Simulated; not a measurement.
# Zr2Zn4, PBE: a self-consistent calculation at fixed positions

Program: an electronic-structure code (development build), plane waves with its own PAW datasets. The cell is strained, with displaced atoms. It was generated, and needn't be a real material.

## Input

Lengths are in Å, energies in eV and positions fractional. Keys for the starting density, mixing and convergence are left out.

```yaml
crystal:
  lattice:
    - [0.01362, 3.784848, 3.662325]
    - [3.829429, 0.008568, 3.667377]
    - [3.845038, 3.80551, -0.007041]
  atoms:
    - { symbol: Zr, position: [0.010838, 0.009791, 0.989688] }
    - { symbol: Zr, position: [0.284695, 0.178322, 0.283208] }
    - { symbol: Zn, position: [0.590819, 0.621656, 0.655445] }
    - { symbol: Zn, position: [0.139488, 0.651473, 0.600811] }
    - { symbol: Zn, position: [0.644525, 0.577143, 0.140826] }
    - { symbol: Zn, position: [0.630804, 0.082764, 0.668999] }
kpoints:
  mp_grid: { grid: [4, 4, 4], shift: [0.0, 0.5, 0.5] }
magnetization:
  spin_polarized: false
scf:
  occupations: { method: fermi_dirac, width: 0.1038 }
  lower_state_search: "off"
hamiltonian:
  pseudopotentials: { kind: paw }
  xc: pbe
basis:
  ecutwfc: 420
```

## Result

- Free energy: -21645.0439 eV per cell, -3607.5073 eV per atom (its zero depends on the PAW datasets)
- Energy extrapolated to zero smearing: -21644.9302 eV per cell
- Valence electrons: 72
- k-points at the start of the run: 32
- Spin: not polarised

Electrons near each atom are the smooth valence density's integral over a sphere (radii in Å: Zr 1.40, Zn 1.40). The spheres may overlap, only waves up to 11 Å⁻¹ are summed, and the values aren't ionic charges.

| Atom | Electrons |
|---|---|
| Zr 1 | 9.94 |
| Zr 2 | 9.99 |
| Zn 3 | 11.44 |
| Zn 4 | 11.48 |
| Zn 5 | 11.39 |
| Zn 6 | 11.45 |

Long-wave Fourier components of the smooth valence density, as the integral over the cell of the density times exp(-iG·r), in electrons:

| h k l | d, Å | Re | Im |
|---|---|---|---|
| 0 0 1 | 4.359 | -5.60 | 7.57 |
| 1 1 1 | 4.348 | -6.80 | -5.43 |
| 0 1 0 | 4.336 | -1.21 | 6.72 |
| 1 0 0 | 4.328 | -8.47 | 4.21 |
| 0 1 1 | 3.830 | -3.35 | -1.87 |
| 1 0 1 | 3.791 | -0.52 | 3.32 |
| 1 1 0 | 3.668 | 4.26 | -2.80 |
| 1 1 2 | 2.705 | 9.81 | -1.78 |
| 1 -1 0 | 2.684 | 8.53 | -3.20 |
| 1 0 -1 | 2.650 | 9.25 | 6.34 |
| 1 2 1 | 2.649 | 8.68 | 0.24 |
| 0 1 -1 | 2.640 | 9.96 | -5.52 |
| 2 1 1 | 2.632 | 10.1 | -3.09 |
| 0 1 2 | 2.304 | 12.9 | 15.0 |

This state isn't known to be the ground state.
